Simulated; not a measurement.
# I4O4F8, a composed functional: a self-consistent calculation at fixed positions

Program: an electronic-structure code (development build), plane waves with its own PAW datasets. The cell is a known structure type with other elements put in, then strained and with its atoms displaced. It was generated, and needn't be a real material.

## Input

Lengths are in Å, energies in eV and positions fractional. Keys for the starting density, mixing and convergence are left out.

```yaml
crystal:
  lattice:
    - [5.586473, 0.015869, -0.013262]
    - [0.016525, 5.816834, 0.017011]
    - [-0.01874, 0.023083, 7.837473]
  atoms:
    - { symbol: I, position: [0.188811, 0.593503, 0.162555] }
    - { symbol: I, position: [0.290632, 0.402353, 0.672259] }
    - { symbol: I, position: [0.712073, 0.901143, 0.834368] }
    - { symbol: I, position: [0.807065, 0.110623, 0.339203] }
    - { symbol: O, position: [0.387724, 0.319434, 0.084602] }
    - { symbol: O, position: [0.13339, 0.691124, 0.581991] }
    - { symbol: O, position: [0.868094, 0.184268, 0.92283] }
    - { symbol: O, position: [0.62856, 0.821596, 0.418279] }
    - { symbol: F, position: [0.938133, 0.440728, 0.243282] }
    - { symbol: F, position: [0.55724, 0.557938, 0.744924] }
    - { symbol: F, position: [0.440784, 0.053474, 0.758859] }
    - { symbol: F, position: [0.07389, 0.949124, 0.255945] }
    - { symbol: F, position: [0.09249, 0.665049, 0.945194] }
    - { symbol: F, position: [0.394474, 0.343696, 0.452005] }
    - { symbol: F, position: [0.611611, 0.828823, 0.047814] }
    - { symbol: F, position: [0.882079, 0.172135, 0.542944] }
kpoints:
  mp_grid: { grid: [3, 3, 3], shift: [0.5, 0.5, 0.0] }
magnetization:
  spin_polarized: false
scf:
  occupations: { method: gaussian, width: 0.0144 }
  lower_state_search: "off"
hamiltonian:
  pseudopotentials: { kind: paw }
  xc:
    exchange: { pbe: { weight: 1.0, kappa: 1.122, mu: 0.2404 } }
    correlation: pbesol
basis:
  ecutwfc: 420
```

## Result

- Free energy: -38950.3192 eV per cell, -2434.3950 eV per atom (its zero depends on the PAW datasets)
- Energy extrapolated to zero smearing: -38950.3182 eV per cell
- Valence electrons: 148
- k-points at the start of the run: 14
- Spin: not polarised

Electrons near each atom are the smooth valence density's integral over a sphere (radii in Å: I 1.40, O 0.95, F 0.96). The spheres may overlap, only waves up to 11 Å⁻¹ are summed, and the values aren't ionic charges.

| Atom | Electrons |
|---|---|
| I 1 | 15.75 |
| I 2 | 15.61 |
| I 3 | 15.67 |
| I 4 | 15.99 |
| O 5 | 5.46 |
| O 6 | 5.48 |
| O 7 | 5.50 |
| O 8 | 5.46 |
| F 9 | 6.86 |
| F 10 | 6.81 |
| F 11 | 6.80 |
| F 12 | 6.79 |
| F 13 | 6.79 |
| F 14 | 6.76 |
| F 15 | 6.79 |
| F 16 | 6.89 |

Long-wave Fourier components of the smooth valence density, as its integral over the cell times exp(-iG·r), in electrons:

| h k l | d, Å | Re | Im |
|---|---|---|---|
| 0 0 1 | 7.837 | 0.46 | 0.55 |
| 0 1 0 | 5.817 | -1.26 | -1.01 |
| 1 0 0 | 5.586 | 2.45 | 0.96 |
| 0 1 1 | 4.684 | -2.47 | 18.7 |
| 0 1 -1 | 4.658 | 1.18 | 18.1 |
| 1 0 -1 | 4.559 | 0.26 | 23.3 |
| 1 0 1 | 4.539 | 0.69 | -22.5 |
| 1 1 0 | 4.041 | 0.46 | 41.9 |
| 1 -1 0 | 4.018 | -0.79 | 41.4 |
| 0 0 2 | 3.919 | -16.8 | 1.43 |
| 1 1 1 | 3.592 | -14.2 | -13.2 |
| 1 1 -1 | 3.591 | -9.29 | 16.1 |
| 1 -1 -1 | 3.586 | -7.48 | -16.4 |
| 1 -1 1 | 3.564 | -9.46 | 13.4 |

This state isn't known to be the ground state.
